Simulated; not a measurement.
# Cd8S7N, r2SCAN: a self-consistent calculation at fixed positions

Program: an electronic-structure code (development build), plane waves with its own PAW datasets. The cell is a crystal's, with a point defect. It was generated, and needn't be a real material.

## Input

Lengths are in Å, energies in eV and positions fractional. Keys for the starting density, mixing and convergence are left out.

```yaml
crystal:
  lattice:
    - [0.0, 5.88891762, 5.88891762]
    - [5.88891762, 0.0, 5.88891762]
    - [5.88891762, 5.88891762, 0.0]
  atoms:
    - { symbol: Cd, position: [0.0, 0.0, 0.0] }
    - { symbol: Cd, position: [0.0, 0.0, 0.5] }
    - { symbol: Cd, position: [0.0, 0.5, 0.0] }
    - { symbol: Cd, position: [0.998793567, 0.500402144, 0.500402144] }
    - { symbol: Cd, position: [0.5, 0.0, 0.0] }
    - { symbol: Cd, position: [0.500402144, 0.998793567, 0.500402144] }
    - { symbol: Cd, position: [0.500402144, 0.500402144, 0.998793567] }
    - { symbol: Cd, position: [0.500402144, 0.500402144, 0.500402144] }
    - { symbol: S, position: [0.125, 0.125, 0.125] }
    - { symbol: S, position: [0.125, 0.125, 0.625] }
    - { symbol: S, position: [0.125, 0.625, 0.125] }
    - { symbol: S, position: [0.125, 0.625, 0.625] }
    - { symbol: S, position: [0.625, 0.125, 0.125] }
    - { symbol: S, position: [0.625, 0.125, 0.625] }
    - { symbol: S, position: [0.625, 0.625, 0.125] }
    - { symbol: "N", position: [0.625, 0.625, 0.625] }
kpoints:
  mp_grid: { grid: [3, 3, 3], shift: [0.0, 0.0, 0.0] }
magnetization:
  spin_polarized: true
  initial_magnetization: 1.0
scf:
  occupations: { method: fermi_dirac }
hamiltonian:
  pseudopotentials: { kind: paw }
  xc: r2scan
basis:
  ecutwfc: 500
```

## Result

- Free energy: -72878.7410 eV per cell, -4554.9213 eV per atom (its zero depends on the PAW datasets)
- Energy extrapolated to zero smearing: -72878.7163 eV per cell
- Valence electrons: 207
- k-points at the start of the run: 14 (the crystal's symmetry wasn't imposed)
- Spin: collinear

Electrons near each atom are the smooth valence density's integral over a sphere (radii in Å: Cd 1.40, S 1.32, N 1.02). The spheres may overlap, only waves up to 11 Å⁻¹ are summed, and the values aren't ionic charges. The spin moments are the program's own, from other spheres that don't overlap.

| Atom | Electrons | Spin moment, μB |
|---|---|---|
| Cd 1 | 18.72 | 0.00 |
| Cd 2 | 18.72 | 0.00 |
| Cd 3 | 18.72 | 0.00 |
| Cd 4 | 18.64 | 0.00 |
| Cd 5 | 18.72 | 0.00 |
| Cd 6 | 18.64 | 0.00 |
| Cd 7 | 18.64 | 0.00 |
| Cd 8 | 18.64 | 0.00 |
| S 9 | 5.38 | 0.00 |
| S 10 | 5.37 | 0.02 |
| S 11 | 5.37 | 0.02 |
| S 12 | 5.37 | 0.00 |
| S 13 | 5.37 | 0.00 |
| S 14 | 5.37 | 0.02 |
| S 15 | 5.37 | 0.02 |
| N 16 | 4.39 | 0.84 |

Long-wave Fourier components of the smooth valence density, as its integral over the cell times exp(-iG·r), in electrons:

| h k l | d, Å | Re | Im |
|---|---|---|---|
| 0 0 1 | 6.800 | 0.31 | -0.03 |
| 0 1 0 | 6.800 | 0.31 | -0.03 |
| 1 0 0 | 6.800 | 0.31 | -0.03 |
| 1 1 1 | 6.800 | -0.31 | -0.03 |
| 0 1 1 | 5.889 | 0.00 | -0.15 |
| 1 0 1 | 5.889 | 0.00 | -0.05 |
| 1 1 0 | 5.889 | 0.00 | -0.05 |
| 0 1 -1 | 4.164 | 0.16 | 0.00 |
| 1 0 -1 | 4.164 | 0.23 | 0.00 |
| 1 1 2 | 4.164 | -0.23 | 0.00 |
| 1 2 1 | 4.164 | -0.23 | 0.00 |
| 1 -1 0 | 4.164 | 0.23 | 0.00 |
| 2 1 1 | 4.164 | -0.16 | 0.00 |
| 0 1 2 | 3.551 | 0.41 | 0.46 |

This state isn't known to be the ground state.
